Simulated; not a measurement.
# Pr2Yb2Ge2, r2SCAN: a self-consistent calculation at fixed positions

Program: an electronic-structure code (development build), plane waves with its own PAW datasets. The cell is a known structure type with other elements put in, then strained and with its atoms displaced. It was generated, and needn't be a real material.

## Input

Lengths are in Å, energies in eV and positions fractional. Keys for the starting density, mixing and convergence are left out.

```yaml
crystal:
  lattice:
    - [0.126571, 4.296585, -0.121028]
    - [4.305153, 0.126571, 0.210977]
    - [1.85275, 2.419879, -7.514807]
  atoms:
    - { symbol: Pr, position: [0.591573, 0.581584, 0.834912] }
    - { symbol: Pr, position: [0.327129, 0.836199, 0.329352] }
    - { symbol: Yb, position: [0.167246, 0.162994, 0.661996] }
    - { symbol: Yb, position: [0.914797, 0.423574, 0.164698] }
    - { symbol: Ge, position: [0.004407, 0.001093, 0.999107] }
    - { symbol: Ge, position: [0.746959, 0.256991, 0.502332] }
kpoints:
  mp_grid: { grid: [5, 4, 3], shift: [0.0, 0.0, 0.0] }
magnetization:
  spin_polarized: false
scf:
  occupations: { method: fermi_dirac }
  lower_state_search: standard
hamiltonian:
  pseudopotentials: { kind: paw }
  xc: r2scan
basis:
  ecutwfc: 500
```

## Result

- Free energy: -50113.0403 eV per cell, -8352.1734 eV per atom (its zero depends on the PAW datasets)
- Energy extrapolated to zero smearing: -50112.6598 eV per cell
- Valence electrons: 102
- k-points at the start of the run: 31
- Spin: not polarised

Electrons near each atom are the smooth valence density's integral over a sphere (radii in Å: Pr 1.40, Yb 1.40, Ge 1.40). The spheres may overlap, only waves up to 11 Å⁻¹ are summed, and the values aren't ionic charges.

| Atom | Electrons |
|---|---|
| Pr 1 | 10.46 |
| Pr 2 | 10.46 |
| Yb 3 | 22.53 |
| Yb 4 | 22.53 |
| Ge 5 | 13.46 |
| Ge 6 | 13.46 |

Long-wave Fourier components of the smooth valence density, as its integral over the cell times exp(-iG·r), in electrons:

| h k l | d, Å | Re | Im |
|---|---|---|---|
| 0 0 1 | 7.523 | 0.01 | -0.12 |
| 0 1 0 | 4.232 | 0.95 | -26.1 |
| 1 0 1 | 4.188 | 26.0 | -0.84 |
| 1 0 0 | 4.058 | 26.7 | 1.47 |
| 0 1 1 | 4.016 | 1.59 | 27.5 |
| 0 0 2 | 3.761 | -2.67 | -20.4 |
| 0 1 -1 | 3.430 | -14.5 | -0.22 |
| 1 0 2 | 3.359 | -0.34 | -14.0 |
| 1 0 -1 | 3.165 | -0.29 | 13.1 |
| 1 1 1 | 3.130 | -0.02 | 0.68 |
| 0 1 2 | 3.108 | -13.0 | -0.50 |
| 1 -1 0 | 2.939 | 0.03 | -2.77 |
| 1 1 0 | 2.920 | 8.16 | -37.6 |
| 1 1 2 | 2.861 | 7.15 | 35.2 |

This state isn't known to be the ground state.
